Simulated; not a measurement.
# NiS2NaO8, a composed functional +U: a self-consistent calculation at fixed positions

Program: an electronic-structure code (development build), plane waves with its own PAW datasets. The cell is a known structure type with other elements put in, at an estimated volume. It was generated, and needn't be a real material.

## Input

Lengths are in Å, energies in eV and positions fractional. Keys for the starting density, mixing and convergence are left out.

```yaml
crystal:
  lattice:
    - [4.00327676, 2.57567495, 0.0]
    - [4.00327676, -2.57567495, 0.0]
    - [0.23243963, 0.0, -7.11924441]
  atoms:
    - { symbol: Ni, position: [0.0, 0.0, 0.0] }
    - { symbol: S, position: [0.3619, 0.3619, 0.7784] }
    - { symbol: S, position: [0.6381, 0.6381, 0.2216] }
    - { symbol: Na, position: [0.0, 0.0, 0.5] }
    - { symbol: O, position: [0.2401, 0.2401, 0.9378] }
    - { symbol: O, position: [0.7599, 0.7599, 0.0622] }
    - { symbol: O, position: [0.2886, 0.2886, 0.5979] }
    - { symbol: O, position: [0.7114, 0.7114, 0.4021] }
    - { symbol: O, position: [0.7028, 0.236, 0.7974] }
    - { symbol: O, position: [0.764, 0.2972, 0.2026] }
    - { symbol: O, position: [0.2972, 0.764, 0.2026] }
    - { symbol: O, position: [0.236, 0.7028, 0.7974] }
kpoints:
  mp_grid: { grid: [4, 4, 3], shift: [0.5, 0.5, 0.0] }
magnetization:
  spin_polarized: false
scf:
  occupations: { method: fermi_dirac }
  lower_state_search: "off"
hamiltonian:
  pseudopotentials: { kind: paw }
  xc: { exchange: { b88: 0.83, slater: 0.17 }, correlation: lda }
  hubbard:
    projectors: all-electron-ortho-atomic
    sites: [{ species: Ni, l: d, u_eff: 1.77 }]
basis:
  ecutwfc: 420
```

## Result

- Free energy: -13757.9086 eV per cell, -1146.4924 eV per atom (its zero depends on the PAW datasets)
- Energy extrapolated to zero smearing: -13757.8364 eV per cell
- Valence electrons: 87
- k-points at the start of the run: 16
- Spin: not polarised

Electrons near each atom are the smooth valence density's integral over a sphere (radii in Å: Ni 1.38, S 1.32, Na 1.40, O 0.95). The spheres may overlap, only waves up to 11 Å⁻¹ are summed, and the values aren't ionic charges.

| Atom | Electrons |
|---|---|
| Ni 1 | 17.84 |
| S 2 | 10.33 |
| S 3 | 10.33 |
| Na 4 | 8.22 |
| O 5 | 5.97 |
| O 6 | 5.97 |
| O 7 | 5.98 |
| O 8 | 5.98 |
| O 9 | 5.95 |
| O 10 | 5.95 |
| O 11 | 5.95 |
| O 12 | 5.95 |

Eigenvalues of the Hubbard occupation matrices (for one spin):

- Ni 1 3d: 0.54 0.60 0.99 1.00 1.00

Long-wave Fourier components of the smooth valence density, as its integral over the cell times exp(-iG·r), in electrons:

| h k l | d, Å | Re | Im |
|---|---|---|---|
| 0 0 1 | 7.119 | 18.2 | 0.00 |
| 0 1 0 | 4.332 | 14.1 | 0.00 |
| 1 0 0 | 4.332 | 14.1 | 0.00 |
| 1 1 0 | 4.001 | 20.7 | 0.00 |
| 0 1 1 | 3.730 | 23.0 | 0.00 |
| 1 0 1 | 3.730 | 23.0 | 0.00 |
| 0 1 -1 | 3.672 | -5.60 | 0.00 |
| 1 0 -1 | 3.672 | -5.60 | 0.00 |
| 0 0 2 | 3.560 | 10.0 | 0.00 |
| 1 1 1 | 3.538 | -4.16 | 0.00 |
| 1 1 -1 | 3.440 | 24.7 | 0.00 |
| 0 1 2 | 2.774 | 22.1 | 0.00 |
| 1 0 2 | 2.774 | 22.1 | 0.00 |
| 0 1 -2 | 2.727 | 23.2 | 0.00 |

This state isn't known to be the ground state.
